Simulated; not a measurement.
# SrFeO2, r2SCAN +U: a self-consistent calculation at fixed positions

Program: an electronic-structure code (development build), plane waves with its own PAW datasets. The cell is strained, with displaced atoms. It was generated, and needn't be a real material.

## Input

Lengths are in Å, energies in eV and positions fractional. Keys for the starting density, mixing and convergence are left out.

```yaml
crystal:
  lattice:
    - [3.946246, 0.009574, 0.004911]
    - [0.009574, 3.949145, 0.010347]
    - [0.004276, 0.009008, 3.425656]
  atoms:
    - { symbol: Sr, position: [0.491366, 0.505505, 0.525151] }
    - { symbol: Fe, position: [0.024133, 0.997909, 0.970219] }
    - { symbol: O, position: [0.522243, 0.919313, 0.966956] }
    - { symbol: O, position: [0.966873, 0.465583, 0.068511] }
kpoints:
  mp_grid: { grid: [5, 5, 5], shift: [0.0, 0.5, 0.5] }
magnetization:
  spin_polarized: true
scf:
  occupations: { method: cold, width: 0.0358 }
hamiltonian:
  pseudopotentials: { kind: paw }
  xc: r2scan
  hubbard:
    projectors: all-electron-ortho-atomic
    sites: [{ species: Fe, l: d, u_eff: 1.9 }]
basis:
  ecutwfc: 500
```

## Result

- Free energy: -9180.5214 eV per cell, -2295.1303 eV per atom (its zero depends on the PAW datasets)
- Energy extrapolated to zero smearing: -9180.5214 eV per cell
- Valence electrons: 38
- k-points at the start of the run: 63
- Spin: collinear
- Total spin moment of the cell: about 4.0 μB

Electrons near each atom are the smooth valence density's integral over a sphere (radii in Å: Sr 1.40, Fe 1.40, O 0.95). The spheres may overlap, only waves up to 11 Å⁻¹ are summed, and the values aren't ionic charges. The spin moments are the program's own, from other spheres that don't overlap.

| Atom | Electrons | Spin moment, μB |
|---|---|---|
| Sr 1 | 8.24 | 0.00 |
| Fe 2 | 15.75 | 3.28 |
| O 3 | 5.77 | 0.14 |
| O 4 | 5.75 | 0.16 |

Eigenvalues of the Hubbard occupation matrices (spin up; spin down):

- Fe 2 3d: 0.95 0.98 1.00 1.00 1.00; 0.05 0.06 0.10 0.20 0.87

Long-wave Fourier components of the smooth valence density, as the integral over the cell of the density times exp(-iG·r), in electrons:

| h k l | d, Å | Re | Im |
|---|---|---|---|
| 0 1 0 | 3.949 | 6.09 | 1.77 |
| 1 0 0 | 3.946 | 6.43 | -0.47 |
| 0 0 1 | 3.426 | 15.8 | 2.03 |
| 1 1 0 | 2.798 | 7.04 | -4.82 |
| 1 -1 0 | 2.785 | 7.15 | 1.27 |
| 0 1 1 | 2.594 | 13.0 | 4.90 |
| 1 0 1 | 2.590 | 14.0 | -1.23 |
| 1 0 -1 | 2.584 | 12.9 | 1.22 |
| 0 1 -1 | 2.581 | 14.5 | -2.57 |
| 1 1 1 | 2.173 | 0.04 | -1.04 |
| 1 -1 -1 | 2.163 | 0.48 | -2.62 |
| 1 1 -1 | 2.161 | 0.24 | -6.48 |
| 1 -1 1 | 2.159 | 0.11 | 3.26 |
| 0 2 0 | 1.974 | 15.0 | 3.88 |

This state isn't known to be the ground state.
